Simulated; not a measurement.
# Mn3CdN, HSE06: a self-consistent calculation at fixed positions

Program: an electronic-structure code (development build), plane waves with its own PAW datasets. The cell is a known structure type with other elements put in, then strained and with its atoms displaced. It was generated, and needn't be a real material.

## Input

Lengths are in Å, energies in eV and positions fractional. Keys for the starting density, mixing and convergence are left out.

```yaml
crystal:
  lattice:
    - [4.008644, -0.04036, 0.121504]
    - [-0.04036, 4.042332, 0.053745]
    - [0.121504, 0.053745, 3.997171]
  atoms:
    - { symbol: Mn, position: [0.012804, 0.512668, 0.51764], spin: 4.5 }
    - { symbol: Mn, position: [0.484412, 0.997234, 0.49569], spin: 4.5 }
    - { symbol: Mn, position: [0.511898, 0.49621, 0.005984], spin: 4.5 }
    - { symbol: Cd, position: [0.009196, 0.97892, 0.980475] }
    - { symbol: "N", position: [0.496961, 0.513007, 0.486954] }
kpoints:
  mp_grid: { grid: [3, 3, 3], shift: [0, 0, 0] }
magnetization:
  spin_polarized: true
scf:
  occupations: { method: fermi_dirac, width: 0.1007 }
hamiltonian:
  pseudopotentials: { kind: paw }
  xc: hse06
basis:
  ecutwfc: 420
```

## Result

The hybrid ran on the mesh above. Its free energy and density were then corrected to a 5×5×5 mesh, by adding the change that a PBE run showed between the two meshes.

- Free energy: -20336.5948 eV per cell, -4067.3190 eV per atom (its zero depends on the PAW datasets)
- Valence electrons: 70
- k-points at the start of the run: 14
- Spin: collinear
- Total spin moment of the cell: about 3.6 μB

Electrons near each atom are the smooth valence density's integral over a sphere (radii in Å: Mn 1.40, Cd 1.40, N 1.02). The spheres may overlap, only waves up to 11 Å⁻¹ are summed, and the values aren't ionic charges. The spin moments are the program's own, from other spheres that don't overlap.

| Atom | Electrons | Spin moment, μB |
|---|---|---|
| Mn 1 | 14.67 | -3.44 |
| Mn 2 | 14.64 | 3.44 |
| Mn 3 | 14.68 | 3.38 |
| Cd 4 | 19.11 | -0.03 |
| N 5 | 5.15 | -0.04 |

Long-wave Fourier components of the smooth valence density, as its integral over the cell times exp(-iG·r), in electrons:

| h k l | d, Å | Re | Im |
|---|---|---|---|
| 0 1 0 | 4.041 | -0.24 | 3.31 |
| 1 0 0 | 4.002 | -0.11 | -2.24 |
| 0 0 1 | 3.990 | -0.19 | 2.15 |
| 1 0 1 | 2.916 | 6.49 | 5.57 |
| 0 1 1 | 2.879 | 5.64 | 1.08 |
| 1 -1 0 | 2.874 | 6.00 | -3.93 |
| 1 1 0 | 2.814 | 6.28 | 0.68 |
| 0 1 -1 | 2.801 | 6.04 | -0.63 |
| 1 0 -1 | 2.743 | 5.75 | -1.71 |
| 1 1 1 | 2.370 | 34.0 | 0.24 |
| 1 -1 1 | 2.360 | 34.4 | -2.47 |
| 1 -1 -1 | 2.306 | 33.2 | -2.50 |
| 1 1 -1 | 2.235 | 32.9 | 0.08 |
| 0 2 0 | 2.020 | 33.9 | 1.52 |

This state isn't known to be the ground state.
